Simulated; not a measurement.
# V2F6K2, r2SCAN: a self-consistent calculation at fixed positions

Program: an electronic-structure code (development build), plane waves with its own PAW datasets. The cell is a known structure type with other elements put in, at an estimated volume. It was generated, and needn't be a real material.

## Input

Lengths are in Å, energies in eV and positions fractional. Keys for the starting density, mixing and convergence are left out.

```yaml
crystal:
  lattice:
    - [4.30307456, 0.0, 0.0]
    - [0.0, 4.30307456, 0.0]
    - [0.0, 0.0, 8.60614913]
  atoms:
    - { symbol: V, position: [0.0, 0.0, 0.0], spin: 3.0 }
    - { symbol: V, position: [0.0, 0.0, 0.5], spin: -3.0 }
    - { symbol: F, position: [0.5, 0.0, 0.0] }
    - { symbol: F, position: [0.5, 0.0, 0.5] }
    - { symbol: F, position: [0.0, 0.5, 0.0] }
    - { symbol: F, position: [0.0, 0.5, 0.5] }
    - { symbol: F, position: [0.0, 0.0, 0.25] }
    - { symbol: F, position: [0.0, 0.0, 0.75] }
    - { symbol: K, position: [0.5, 0.5, 0.25] }
    - { symbol: K, position: [0.5, 0.5, 0.75] }
kpoints:
  mp_grid: { grid: [4, 4, 2], shift: [0.0, 0.0, 0.5] }
magnetization:
  spin_polarized: true
scf:
  occupations: { method: fermi_dirac }
hamiltonian:
  pseudopotentials: { kind: paw }
  xc: r2scan
basis:
  ecutwfc: 500
```

## Result

- Free energy: -13790.6480 eV per cell, -1379.0648 eV per atom (its zero depends on the PAW datasets)
- Energy extrapolated to zero smearing: -13790.6480 eV per cell
- Valence electrons: 86
- k-points at the start of the run: 6
- Spin: collinear
- Total spin moment of the cell: about 0.0 μB

Electrons near each atom are the smooth valence density's integral over a sphere (radii in Å: V 1.40, F 0.96, K 1.40). The spheres may overlap, only waves up to 11 Å⁻¹ are summed, and the values aren't ionic charges. The spin moments are the program's own, from other spheres that don't overlap.

| Atom | Electrons | Spin moment, μB |
|---|---|---|
| V 1 | 11.95 | 2.34 |
| V 2 | 11.95 | -2.34 |
| F 3 | 6.73 | 0.03 |
| F 4 | 6.73 | -0.03 |
| F 5 | 6.73 | 0.03 |
| F 6 | 6.73 | -0.03 |
| F 7 | 6.73 | 0.00 |
| F 8 | 6.73 | 0.00 |
| K 9 | 7.79 | 0.00 |
| K 10 | 7.79 | 0.00 |

Long-wave Fourier components of the smooth valence density, as its integral over the cell times exp(-iG·r), in electrons:

| h k l | d, Å | Re | Im |
|---|---|---|---|
| 0 0 2 | 4.303 | 19.9 | 0.00 |
| 0 1 0 | 4.303 | 19.9 | 0.00 |
| 1 0 0 | 4.303 | 19.9 | 0.00 |
| 0 1 2 | 3.043 | 15.9 | 0.00 |
| 0 1 -2 | 3.043 | 15.9 | 0.00 |
| 1 0 2 | 3.043 | 15.9 | 0.00 |
| 1 0 -2 | 3.043 | 15.9 | 0.00 |
| 1 1 0 | 3.043 | 15.9 | 0.00 |
| 1 -1 0 | 3.043 | 15.9 | 0.00 |
| 1 1 2 | 2.484 | -23.1 | 0.00 |
| 1 1 -2 | 2.484 | -23.1 | 0.00 |
| 1 -1 2 | 2.484 | -23.1 | 0.00 |
| 1 -1 -2 | 2.484 | -23.1 | 0.00 |
| 0 0 4 | 2.151 | 45.3 | 0.00 |

This state isn't known to be the ground state.
